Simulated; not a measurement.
# Au2Sr2I2, a composed functional: a self-consistent calculation at fixed positions

Program: an electronic-structure code (development build), plane waves with its own PAW datasets. The cell is a known structure type with other elements put in, at an estimated volume. It was generated, and needn't be a real material.

## Input

Lengths are in Å, energies in eV and positions fractional. Keys for the starting density, mixing and convergence are left out.

```yaml
crystal:
  lattice:
    - [2.461399, 4.263267, 0.0]
    - [-2.461399, 4.263267, 0.0]
    - [0.0, 0.0, 9.16281]
  atoms:
    - { symbol: Au, position: [0.0, 0.0, 0.0] }
    - { symbol: Au, position: [0.0, 0.0, 0.5] }
    - { symbol: Sr, position: [0.3333, 0.3334, 0.25] }
    - { symbol: Sr, position: [0.6666, 0.6667, 0.75] }
    - { symbol: I, position: [0.3333, 0.3334, 0.75] }
    - { symbol: I, position: [0.6666, 0.6667, 0.25] }
kpoints:
  mp_grid: { grid: [4, 4, 2], shift: [0.0, 0.0, 0.5] }
magnetization:
  spin_polarized: false
scf:
  occupations: { method: fermi_dirac, width: 0.0942 }
  lower_state_search: "off"
hamiltonian:
  pseudopotentials: { kind: paw }
  xc:
    exchange: { pbe: { weight: 1.0, kappa: 1.056, mu: 0.176 } }
    correlation: pbesol
basis:
  ecutwfc: 420
```

## Result

- Free energy: -48227.2843 eV per cell, -8037.8807 eV per atom (its zero depends on the PAW datasets)
- Energy extrapolated to zero smearing: -48227.2841 eV per cell
- Valence electrons: 92
- k-points at the start of the run: 7
- Spin: not polarised

Electrons near each atom are the smooth valence density's integral over a sphere (radii in Å: Au 1.40, Sr 1.40, I 1.40). The spheres may overlap, only waves up to 11 Å⁻¹ are summed, and the values aren't ionic charges.

| Atom | Electrons |
|---|---|
| Au 1 | 17.76 |
| Au 2 | 17.76 |
| Sr 3 | 8.17 |
| Sr 4 | 8.17 |
| I 5 | 15.30 |
| I 6 | 15.30 |

Long-wave Fourier components of the smooth valence density, as its integral over the cell times exp(-iG·r), in electrons:

| h k l | d, Å | Re | Im |
|---|---|---|---|
| 0 0 2 | 4.581 | -9.41 | 0.00 |
| 0 1 0 | 4.263 | 10.6 | 0.01 |
| 1 0 0 | 4.263 | 10.6 | -0.01 |
| 1 1 0 | 4.263 | 10.6 | 0.00 |
| 0 1 1 | 3.865 | 10.9 | 0.00 |
| 0 1 -1 | 3.865 | -10.9 | 0.00 |
| 1 0 1 | 3.865 | 10.9 | 0.00 |
| 1 0 -1 | 3.865 | -10.9 | 0.00 |
| 1 1 1 | 3.865 | -10.9 | 0.00 |
| 1 1 -1 | 3.865 | 10.9 | 0.00 |
| 0 1 2 | 3.121 | 39.8 | 0.00 |
| 0 1 -2 | 3.121 | 39.8 | 0.00 |
| 1 0 2 | 3.121 | 39.8 | 0.00 |
| 1 0 -2 | 3.121 | 39.8 | 0.00 |

This state isn't known to be the ground state.
